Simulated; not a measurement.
# F6ReK2, a composed functional: a self-consistent calculation at fixed positions

Program: an electronic-structure code (development build), plane waves with its own PAW datasets. The cell is a slab in vacuum. It was generated, and needn't be a real material.

## Input

Lengths are in Å, energies in eV and positions fractional. Keys for the starting density, mixing and convergence are left out.

```yaml
crystal:
  lattice:
    - [5.701606, 0.0, 0.0]
    - [0.158644, 4.73228, 0.0]
    - [0.0, 0.0, 14.858407]
  atoms:
    - { symbol: F, position: [0.004205, 0.812052, 0.241892] }
    - { symbol: F, position: [0.476898, 0.800792, 0.254205] }
    - { symbol: F, position: [0.242071, 0.758756, 0.060815] }
    - { symbol: F, position: [0.487309, 0.235433, 0.121954] }
    - { symbol: F, position: [0.274358, 0.298028, 0.304263] }
    - { symbol: F, position: [0.010212, 0.245518, 0.127986] }
    - { symbol: Re, position: [0.231313, 0.033262, 0.178266] }
    - { symbol: K, position: [0.769594, 0.352663, 0.313409] }
    - { symbol: K, position: [0.754942, 0.694006, 0.060343] }
kpoints:
  mp_grid: { grid: [3, 4, 1], shift: [0.0, 0.5, 0.0] }
magnetization:
  spin_polarized: false
scf:
  occupations: { method: fermi_dirac }
  lower_state_search: "off"
hamiltonian:
  pseudopotentials: { kind: paw }
  xc: { exchange: { pbe: 0.24, rpw86: 0.76 }, correlation: pbesol }
basis:
  ecutwfc: 420
```

## Result

- Free energy: -18942.4167 eV per cell, -2104.7130 eV per atom (its zero depends on the PAW datasets)
- Energy extrapolated to zero smearing: -18942.2512 eV per cell
- Valence electrons: 75
- k-points at the start of the run: 6
- Spin: not polarised

Electrons near each atom are the smooth valence density's integral over a sphere (radii in Å: F 0.96, Re 1.40, K 1.40). The spheres may overlap, only waves up to 11 Å⁻¹ are summed, and the values aren't ionic charges.

| Atom | Electrons |
|---|---|
| F 1 | 6.72 |
| F 2 | 6.66 |
| F 3 | 6.64 |
| F 4 | 6.71 |
| F 5 | 6.62 |
| F 6 | 6.83 |
| Re 7 | 14.07 |
| K 8 | 7.78 |
| K 9 | 7.78 |

Long-wave Fourier components of the smooth valence density, as the integral over the cell of the density times exp(-iG·r), in electrons:

| h k l | d, Å | Re | Im |
|---|---|---|---|
| 0 0 1 | 14.858 | 25.1 | -57.3 |
| 0 0 2 | 7.429 | -22.0 | -24.4 |
| 1 0 0 | 5.698 | 1.76 | -13.2 |
| 1 0 1 | 5.321 | -10.5 | -7.27 |
| 1 0 -1 | 5.321 | 13.3 | -4.43 |
| 0 0 3 | 4.953 | -2.95 | -0.05 |
| 0 1 0 | 4.732 | 8.17 | -1.75 |
| 1 0 2 | 4.521 | -10.5 | 5.84 |
| 1 0 -2 | 4.521 | 9.06 | 10.5 |
| 0 1 1 | 4.509 | 0.66 | -2.26 |
| 0 1 -1 | 4.509 | 10.6 | 14.3 |
| 0 1 2 | 3.991 | -5.59 | -4.62 |
| 0 1 -2 | 3.991 | -9.60 | 17.7 |
| 1 0 3 | 3.738 | 0.43 | 10.3 |

This state isn't known to be the ground state.
